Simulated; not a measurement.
# ClBr3Be2, PBE: a self-consistent calculation at fixed positions

Program: an electronic-structure code (development build), plane waves with its own PAW datasets. The cell is a crystal's, with a point defect. It was generated, and needn't be a real material.

## Input

Lengths are in Å, energies in eV and positions fractional. Keys for the starting density, mixing and convergence are left out.

```yaml
crystal:
  lattice:
    - [-0.005367, 0.016608, 5.620133]
    - [5.617493, 0.012672, -0.005392]
    - [2.823267, 5.243623, -2.797174]
  atoms:
    - { symbol: Cl, position: [0.121015, 0.113075, 0.22767] }
    - { symbol: Br, position: [0.860789, 0.890251, 0.768066] }
    - { symbol: Br, position: [0.384637, 0.320948, 0.76988] }
    - { symbol: Br, position: [0.617623, 0.659768, 0.249772] }
    - { symbol: Be, position: [0.26591, 0.01371, 0.00884] }
    - { symbol: Be, position: [0.768976, 0.011522, 0.987316] }
kpoints:
  mp_grid: { grid: [4, 4, 4], shift: [0.5, 0.5, 0.0] }
magnetization:
  spin_polarized: false
scf:
  occupations: { method: fermi_dirac }
  lower_state_search: "off"
hamiltonian:
  pseudopotentials: { kind: paw }
  xc: pbe
basis:
  ecutwfc: 420
```

## Result

- Free energy: -9620.8600 eV per cell, -1603.4767 eV per atom (its zero depends on the PAW datasets)
- Energy extrapolated to zero smearing: -9620.8600 eV per cell
- Valence electrons: 32
- k-points at the start of the run: 32
- Spin: not polarised

Electrons near each atom are the smooth valence density's integral over a sphere (radii in Å: Cl 1.28, Br 1.40, Be 1.31). The spheres may overlap, only waves up to 11 Å⁻¹ are summed, and the values aren't ionic charges.

| Atom | Electrons |
|---|---|
| Cl 1 | 6.21 |
| Br 2 | 6.14 |
| Br 3 | 6.17 |
| Br 4 | 6.10 |
| Be 5 | 1.97 |
| Be 6 | 2.02 |

Long-wave Fourier components of the smooth valence density, as its integral over the cell times exp(-iG·r), in electrons:

| h k l | d, Å | Re | Im |
|---|---|---|---|
| 0 0 1 | 5.245 | 4.48 | -0.39 |
| 1 0 0 | 4.966 | -0.35 | 0.20 |
| 0 1 1 | 4.962 | 5.04 | -0.44 |
| 0 1 0 | 4.943 | 5.37 | -0.77 |
| 1 0 -1 | 4.942 | 1.43 | 0.17 |
| 1 -1 -1 | 3.977 | 0.04 | 0.64 |
| 1 1 0 | 3.969 | -1.40 | -0.59 |
| 1 1 1 | 3.176 | -13.1 | -0.44 |
| 1 -1 0 | 3.171 | 12.8 | 0.01 |
| 1 -1 -2 | 3.167 | -12.4 | -0.43 |
| 1 1 -1 | 3.154 | 12.8 | 0.88 |
| 1 0 1 | 2.977 | -0.55 | -1.01 |
| 0 1 2 | 2.975 | -1.60 | -0.03 |
| 0 1 -1 | 2.963 | 0.30 | -0.43 |

This state isn't known to be the ground state.
